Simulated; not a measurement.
# P2Pd2Sr, a composed functional: a self-consistent calculation at fixed positions

Program: an electronic-structure code (development build), plane waves with its own PAW datasets. The cell matches entry 1538576 of the Crystallography Open Database, at 1.049 times its volume per atom.

## Input

Lengths are in Å, energies in eV and positions fractional. Keys for the starting density, mixing and convergence are left out.

```yaml
crystal:
  lattice:
    - [0.0, 4.309319, 0.0]
    - [4.309319, 0.0, 0.0]
    - [2.15466, 2.15466, -4.937783]
  atoms:
    - { symbol: P, position: [0.386, 0.386, 0.228] }
    - { symbol: P, position: [0.614, 0.614, 0.772] }
    - { symbol: Pd, position: [0.75, 0.25, 0.5] }
    - { symbol: Pd, position: [0.25, 0.75, 0.5] }
    - { symbol: Sr, position: [0.0, 0.0, 0.0] }
kpoints:
  mp_grid: { grid: [5, 5, 4], shift: [0.5, 0.5, 0.0] }
magnetization:
  spin_polarized: false
scf:
  occupations: { method: fermi_dirac, width: 0.0382 }
  lower_state_search: "off"
hamiltonian:
  pseudopotentials: { kind: paw }
  xc: { exchange: r2scan, correlation: pbesol }
basis:
  ecutwfc: 500
```

## Result

- Free energy: -19077.6247 eV per cell, -3815.5249 eV per atom (its zero depends on the PAW datasets)
- Energy extrapolated to zero smearing: -19077.6206 eV per cell
- Valence electrons: 56
- k-points at the start of the run: 33
- Spin: not polarised

Electrons near each atom are the smooth valence density's integral over a sphere (radii in Å: P 1.39, Pd 1.40, Sr 1.40). The spheres may overlap, only waves up to 11 Å⁻¹ are summed, and the values aren't ionic charges.

| Atom | Electrons |
|---|---|
| P 1 | 4.74 |
| P 2 | 4.74 |
| Pd 3 | 17.39 |
| Pd 4 | 17.39 |
| Sr 5 | 8.07 |

Long-wave Fourier components of the smooth valence density, as its integral over the cell times exp(-iG·r), in electrons:

| h k l | d, Å | Re | Im |
|---|---|---|---|
| 0 0 1 | 4.938 | -22.3 | 0.00 |
| 0 1 0 | 3.950 | 1.88 | 0.00 |
| 0 1 1 | 3.950 | 1.88 | 0.00 |
| 1 0 0 | 3.950 | 1.88 | 0.00 |
| 1 0 1 | 3.950 | 1.88 | 0.00 |
| 1 -1 0 | 3.047 | -15.4 | 0.00 |
| 1 1 1 | 3.047 | -15.4 | 0.00 |
| 0 1 2 | 2.616 | 5.17 | 0.00 |
| 0 1 -1 | 2.616 | 5.17 | 0.00 |
| 1 0 2 | 2.616 | 5.17 | 0.00 |
| 1 0 -1 | 2.616 | 5.17 | 0.00 |
| 1 1 0 | 2.593 | 24.7 | 0.00 |
| 1 1 2 | 2.593 | 24.7 | 0.00 |
| 1 -1 1 | 2.593 | 24.7 | 0.00 |

This state isn't known to be the ground state.
